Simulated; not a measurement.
# Zr6Sn2, PBE: a self-consistent calculation at fixed positions

Program: an electronic-structure code (development build), plane waves with its own PAW datasets. The cell is a known structure type with other elements put in, at an estimated volume. It was generated, and needn't be a real material.

## Input

Lengths are in Å, energies in eV and positions fractional. Keys for the starting density, mixing and convergence are left out.

```yaml
crystal:
  lattice:
    - [6.252266, 0.0, 0.0]
    - [-3.126133, 5.414622, 0.0]
    - [0.0, 0.0, 5.046799]
  atoms:
    - { symbol: Zr, position: [0.833, 0.167, 0.25] }
    - { symbol: Zr, position: [0.666, 0.833, 0.75] }
    - { symbol: Zr, position: [0.833, 0.666, 0.25] }
    - { symbol: Zr, position: [0.167, 0.833, 0.75] }
    - { symbol: Zr, position: [0.334, 0.167, 0.25] }
    - { symbol: Zr, position: [0.167, 0.334, 0.75] }
    - { symbol: Sn, position: [0.3333, 0.6667, 0.25] }
    - { symbol: Sn, position: [0.6666, 0.3333, 0.75] }
kpoints:
  mp_grid: { grid: [4, 4, 4], shift: [0.0, 0.0, 0.0] }
magnetization:
  spin_polarized: false
scf:
  occupations: { method: fermi_dirac }
  lower_state_search: "off"
hamiltonian:
  pseudopotentials: { kind: paw }
  xc: pbe
basis:
  ecutwfc: 420
```

## Result

- Free energy: -37154.3208 eV per cell, -4644.2901 eV per atom (its zero depends on the PAW datasets)
- Energy extrapolated to zero smearing: -37154.2116 eV per cell
- Valence electrons: 100
- k-points at the start of the run: 21
- Spin: not polarised

Electrons near each atom are the smooth valence density's integral over a sphere (radii in Å: Zr 1.40, Sn 1.40). The spheres may overlap, only waves up to 11 Å⁻¹ are summed, and the values aren't ionic charges.

| Atom | Electrons |
|---|---|
| Zr 1 | 10.15 |
| Zr 2 | 10.15 |
| Zr 3 | 10.15 |
| Zr 4 | 10.15 |
| Zr 5 | 10.15 |
| Zr 6 | 10.15 |
| Sn 7 | 12.47 |
| Sn 8 | 12.47 |

Long-wave Fourier components of the smooth valence density, as its integral over the cell times exp(-iG·r), in electrons:

| h k l | d, Å | Re | Im |
|---|---|---|---|
| 0 1 0 | 5.415 | -2.23 | 0.00 |
| 1 0 0 | 5.415 | -2.24 | 0.00 |
| 1 -1 0 | 5.415 | -2.24 | 0.00 |
| 0 1 1 | 3.692 | 3.79 | 0.00 |
| 0 1 -1 | 3.692 | -3.79 | 0.00 |
| 1 0 1 | 3.692 | -3.79 | -0.01 |
| 1 0 -1 | 3.692 | 3.79 | 0.01 |
| 1 -1 1 | 3.692 | 3.79 | 0.01 |
| 1 -1 -1 | 3.692 | -3.79 | -0.01 |
| 1 1 0 | 3.126 | 4.69 | 0.01 |
| 1 -2 0 | 3.126 | 4.69 | 0.01 |
| 2 -1 0 | 3.126 | 4.69 | 0.01 |
| 0 2 0 | 2.707 | -23.1 | 0.00 |
| 2 0 0 | 2.707 | -23.1 | 0.00 |

This state isn't known to be the ground state.
